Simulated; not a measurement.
# ZnBr2, r2SCAN: a self-consistent calculation at fixed positions

Program: an electronic-structure code (development build), plane waves with its own PAW datasets. The cell is a known structure type with other elements put in, then strained and with its atoms displaced. It was generated, and needn't be a real material.

## Input

Lengths are in Å, energies in eV and positions fractional. Keys for the starting density, mixing and convergence are left out.

```yaml
crystal:
  lattice:
    - [3.792535, -0.013737, 0.004035]
    - [-1.908164, 3.460581, 0.026686]
    - [0.014305, -2.250109, 6.329793]
  atoms:
    - { symbol: Zn, position: [0.001581, 0.0035, 0.001179] }
    - { symbol: Br, position: [0.261313, 0.510328, 0.755207] }
    - { symbol: Br, position: [0.736767, 0.508321, 0.264744] }
kpoints:
  mp_grid: { grid: [6, 6, 3], shift: [0.0, 0.5, 0.5] }
magnetization:
  spin_polarized: false
scf:
  occupations: { method: fermi_dirac }
  lower_state_search: "off"
hamiltonian:
  pseudopotentials: { kind: paw }
  xc: r2scan
basis:
  ecutwfc: 500
```

## Result

- Free energy: -8914.0138 eV per cell, -2971.3379 eV per atom (its zero depends on the PAW datasets)
- Energy extrapolated to zero smearing: -8914.0138 eV per cell
- Valence electrons: 26
- k-points at the start of the run: 54
- Spin: not polarised

Electrons near each atom are the smooth valence density's integral over a sphere (radii in Å: Zn 1.40, Br 1.40). The spheres may overlap, only waves up to 11 Å⁻¹ are summed, and the values aren't ionic charges.

| Atom | Electrons |
|---|---|
| Zn 1 | 10.77 |
| Br 2 | 6.05 |
| Br 3 | 6.03 |

Long-wave Fourier components of the smooth valence density, as its integral over the cell times exp(-iG·r), in electrons:

| h k l | d, Å | Re | Im |
|---|---|---|---|
| 0 0 1 | 6.348 | 10.4 | -0.09 |
| 0 1 -1 | 3.388 | 9.08 | -0.13 |
| 1 -1 0 | 3.288 | 9.18 | 0.13 |
| 1 0 0 | 3.271 | 8.17 | -0.09 |
| 0 1 0 | 3.264 | 2.10 | 0.20 |
| 0 0 2 | 3.174 | 2.35 | 0.67 |
| 1 -1 1 | 3.141 | 2.36 | 0.03 |
| 1 0 -1 | 3.121 | 2.44 | -0.45 |
| 0 1 -2 | 2.774 | 12.8 | 0.26 |
| 1 -1 -1 | 2.739 | 12.6 | 0.74 |
| 1 0 1 | 2.733 | 12.6 | -0.40 |
| 0 1 1 | 2.580 | 7.67 | -0.22 |
| 1 -1 2 | 2.501 | 7.41 | -0.01 |
| 1 0 -2 | 2.488 | 7.95 | 0.09 |

This state isn't known to be the ground state.
